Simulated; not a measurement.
# CuCoP2O7, PBE +U: a self-consistent calculation at fixed positions

Program: an electronic-structure code (development build), plane waves with its own PAW datasets. The cell is strained, with displaced atoms. It was generated, and needn't be a real material.

## Input

Lengths are in Å, energies in eV and positions fractional. Keys for the starting density, mixing and convergence are left out.

```yaml
crystal:
  lattice:
    - [1.676961, -4.172966, -0.011521]
    - [2.631903, 2.127062, 4.220587]
    - [-2.597098, -2.098523, 4.199154]
  atoms:
    - { symbol: Cu, position: [0.737078, 0.9223, 0.544083], spin: 1.0 }
    - { symbol: Co, position: [0.726247, 0.274865, 0.912202], spin: -3.0 }
    - { symbol: P, position: [0.318034, 0.427642, 0.417652] }
    - { symbol: P, position: [0.141192, 0.807045, 0.022316] }
    - { symbol: O, position: [0.022392, 0.255019, 0.595071] }
    - { symbol: O, position: [0.492708, 0.254474, 0.248991] }
    - { symbol: O, position: [0.505154, 0.534754, 0.574466] }
    - { symbol: O, position: [0.229405, 0.528444, 0.13153] }
    - { symbol: O, position: [0.455974, 0.015576, 0.822448] }
    - { symbol: O, position: [0.970587, 0.666107, 0.861925] }
    - { symbol: O, position: [0.930842, 0.969975, 0.157591] }
kpoints:
  mp_grid: { grid: [4, 4, 4], shift: [0.5, 0.5, 0.0] }
magnetization:
  spin_polarized: true
scf:
  occupations: { method: cold, width: 0.2115 }
  lower_state_search: "off"
hamiltonian:
  pseudopotentials: { kind: paw }
  xc: pbe
  hubbard:
    projectors: all-electron-ortho-atomic
    sites:
      - { species: Co, l: d, u_eff: 4.91 }
      - { species: Cu, l: d, u_eff: 5.01 }
basis:
  ecutwfc: 420
```

## Result

- Free energy: -17229.7895 eV per cell, -1566.3445 eV per atom (its zero depends on the PAW datasets)
- Energy extrapolated to zero smearing: -17229.7976 eV per cell
- Valence electrons: 88
- k-points at the start of the run: 32
- Spin: collinear
- Total spin moment of the cell: about -2.0 μB

Electrons near each atom are the smooth valence density's integral over a sphere (radii in Å: Cu 1.40, Co 1.39, P 1.39, O 0.95). The spheres may overlap, only waves up to 11 Å⁻¹ are summed, and the values aren't ionic charges. The spin moments are the program's own, from other spheres that don't overlap.

| Atom | Electrons | Spin moment, μB |
|---|---|---|
| Cu 1 | 18.37 | 0.65 |
| Co 2 | 16.68 | -2.46 |
| P 3 | 9.58 | 0.00 |
| P 4 | 8.71 | 0.00 |
| O 5 | 5.98 | 0.02 |
| O 6 | 5.84 | 0.00 |
| O 7 | 5.97 | 0.03 |
| O 8 | 5.91 | 0.00 |
| O 9 | 5.84 | 0.04 |
| O 10 | 5.95 | -0.01 |
| O 11 | 5.79 | 0.04 |

Long-wave Fourier components of the smooth valence density, as its integral over the cell times exp(-iG·r), in electrons:

| h k l | d, Å | Re | Im |
|---|---|---|---|
| 0 1 0 | 5.128 | 7.93 | -8.84 |
| 0 0 1 | 5.090 | 0.04 | 11.0 |
| 1 0 0 | 4.300 | -2.61 | 21.6 |
| 0 1 1 | 4.210 | -7.51 | -4.90 |
| 1 -1 0 | 3.758 | -3.23 | 9.95 |
| 1 0 1 | 3.738 | -7.62 | -5.51 |
| 0 1 -1 | 3.214 | -8.76 | -11.8 |
| 1 -1 1 | 3.036 | -23.2 | -33.5 |
| 1 -1 -1 | 3.011 | -23.0 | -11.8 |
| 1 1 1 | 3.005 | 23.1 | -5.14 |
| 1 1 0 | 2.969 | 5.82 | 22.5 |
| 1 0 -1 | 2.964 | 17.0 | -4.50 |
| 0 2 1 | 2.579 | -12.9 | -13.6 |
| 0 1 2 | 2.565 | 12.8 | -0.60 |

This state isn't known to be the ground state.
